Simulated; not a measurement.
# Cu3VSe4, a composed functional: a self-consistent calculation at fixed positions

Program: an electronic-structure code (development build), plane waves with its own PAW datasets. The cell is strained, with displaced atoms. It was generated, and needn't be a real material.

## Input

Lengths are in Å, energies in eV and positions fractional. Keys for the starting density, mixing and convergence are left out.

```yaml
crystal:
  lattice:
    - [5.656657, 0.004955, 0.014743]
    - [0.004955, 5.650605, 0.002189]
    - [0.014743, 0.002189, 5.700153]
  atoms:
    - { symbol: Cu, position: [0.036903, 0.507046, 0.536782] }
    - { symbol: Cu, position: [0.502739, 0.010227, 0.472927] }
    - { symbol: Cu, position: [0.513924, 0.482502, 0.988648] }
    - { symbol: V, position: [0.518426, 0.485453, 0.437464] }
    - { symbol: Se, position: [0.226479, 0.250612, 0.27586] }
    - { symbol: Se, position: [0.253742, 0.742635, 0.729114] }
    - { symbol: Se, position: [0.736956, 0.744849, 0.266571] }
    - { symbol: Se, position: [0.751125, 0.246176, 0.738256] }
kpoints:
  mp_grid: { grid: [3, 3, 3], shift: [0.0, 0.0, 0.0] }
magnetization:
  spin_polarized: false
scf:
  occupations: { method: tetrahedron }
  lower_state_search: "off"
hamiltonian:
  pseudopotentials: { kind: paw }
  xc: { exchange: r2scan, correlation: pbe }
basis:
  ecutwfc: 500
```

## Result

- Free energy: -44722.0673 eV per cell, -5590.2584 eV per atom (its zero depends on the PAW datasets)
- Valence electrons: 134
- k-points at the start of the run: 14
- Spin: not polarised

Electrons near each atom are the smooth valence density's integral over a sphere (radii in Å: Cu 1.40, V 1.40, Se 1.40). The spheres may overlap, only waves up to 11 Å⁻¹ are summed, and the values aren't ionic charges.

| Atom | Electrons |
|---|---|
| Cu 1 | 18.88 |
| Cu 2 | 18.67 |
| Cu 3 | 18.49 |
| V 4 | 12.48 |
| Se 5 | 15.18 |
| Se 6 | 15.23 |
| Se 7 | 15.30 |
| Se 8 | 15.09 |

Long-wave Fourier components of the smooth valence density, as its integral over the cell times exp(-iG·r), in electrons:

| h k l | d, Å | Re | Im |
|---|---|---|---|
| 0 0 1 | 5.700 | -33.7 | -1.83 |
| 1 0 0 | 5.657 | -28.2 | -0.83 |
| 0 1 0 | 5.651 | -29.2 | -3.30 |
| 1 0 1 | 4.026 | -5.25 | 13.1 |
| 0 1 1 | 4.014 | -7.47 | -4.23 |
| 0 1 -1 | 4.011 | -6.69 | 3.01 |
| 1 0 -1 | 4.005 | -7.94 | -2.81 |
| 1 1 0 | 4.001 | -5.47 | 3.10 |
| 1 -1 0 | 3.994 | -6.70 | 0.88 |
| 1 1 1 | 3.281 | 32.4 | 37.9 |
| 1 -1 1 | 3.276 | 35.3 | -52.3 |
| 1 1 -1 | 3.268 | 40.8 | -46.6 |
| 1 -1 -1 | 3.266 | 35.6 | 44.6 |
| 0 0 2 | 2.850 | 5.02 | 7.30 |

This state isn't known to be the ground state.
